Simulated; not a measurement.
# Lu2P2O8, PBE: a self-consistent calculation at fixed positions

Program: an electronic-structure code (development build), plane waves with its own PAW datasets. The cell is a slab in vacuum. It was generated, and needn't be a real material.

## Input

Lengths are in Å, energies in eV and positions fractional. Keys for the starting density, mixing and convergence are left out.

```yaml
crystal:
  lattice:
    - [5.693173, 0.0, 0.0]
    - [-1.445871, -5.333893, 0.0]
    - [0.0, 0.0, 21.08300312]
  atoms:
    - { symbol: Lu, position: [0.346001, 0.616468, 0.58424131] }
    - { symbol: Lu, position: [0.202995, 0.806179, 0.41575869] }
    - { symbol: P, position: [0.971932, 0.015806, 0.52815731] }
    - { symbol: P, position: [0.578001, 0.400848, 0.47529402] }
    - { symbol: O, position: [0.949159, 0.040589, 0.45063664] }
    - { symbol: O, position: [0.82576, 0.517065, 0.43575494] }
    - { symbol: O, position: [0.13295, 0.832248, 0.53239128] }
    - { symbol: O, position: [0.467827, 0.159578, 0.43978314] }
    - { symbol: O, position: [0.603322, 0.374143, 0.54759512] }
    - { symbol: O, position: [0.058917, 0.251996, 0.56120245] }
    - { symbol: O, position: [0.401137, 0.574459, 0.46849071] }
    - { symbol: O, position: [0.710288, 0.90195, 0.56623255] }
kpoints:
  mp_grid: { grid: [4, 4, 1], shift: [0.5, 0.0, 0.0] }
magnetization:
  spin_polarized: false
scf:
  occupations: { method: fermi_dirac }
hamiltonian:
  pseudopotentials: { kind: paw }
  xc: pbe
basis:
  ecutwfc: 420
efield:
  axis: 3
  dipole_correction: true
  amplitude: -0.177
```

## Result

- Free energy: -35523.7548 eV per cell, -2960.3129 eV per atom (its zero depends on the PAW datasets)
- Energy extrapolated to zero smearing: -35523.7488 eV per cell
- Valence electrons: 108
- k-points at the start of the run: 8
- Spin: not polarised

Electrons near each atom are the smooth valence density's integral over a sphere (radii in Å: Lu 1.40, P 1.39, O 0.95). The spheres may overlap, only waves up to 11 Å⁻¹ are summed, and the values aren't ionic charges.

| Atom | Electrons |
|---|---|
| Lu 1 | 22.77 |
| Lu 2 | 22.80 |
| P 3 | 9.19 |
| P 4 | 9.32 |
| O 5 | 5.75 |
| O 6 | 5.78 |
| O 7 | 5.92 |
| O 8 | 5.92 |
| O 9 | 5.85 |
| O 10 | 5.98 |
| O 11 | 5.89 |
| O 12 | 5.75 |

Long-wave Fourier components of the smooth valence density, as its integral over the cell times exp(-iG·r), in electrons:

| h k l | d, Å | Re | Im |
|---|---|---|---|
| 0 0 1 | 21.083 | -97.7 | 0.20 |
| 0 0 2 | 10.541 | 69.7 | -0.30 |
| 0 0 3 | 7.028 | -31.9 | 0.27 |
| 1 0 0 | 5.495 | -4.57 | -30.6 |
| 0 1 0 | 5.334 | -6.63 | 27.3 |
| 1 0 1 | 5.317 | 2.45 | 19.1 |
| 1 0 -1 | 5.317 | 5.35 | 33.2 |
| 0 0 4 | 5.271 | -5.76 | -0.15 |
| 0 1 1 | 5.171 | 7.82 | -32.1 |
| 0 1 -1 | 5.171 | 3.54 | -14.2 |
| 1 0 2 | 4.873 | 0.33 | -2.68 |
| 1 0 -2 | 4.873 | -4.56 | -25.9 |
| 0 1 2 | 4.759 | -6.74 | 27.0 |
| 0 1 -2 | 4.759 | 0.40 | -2.82 |

This state isn't known to be the ground state.
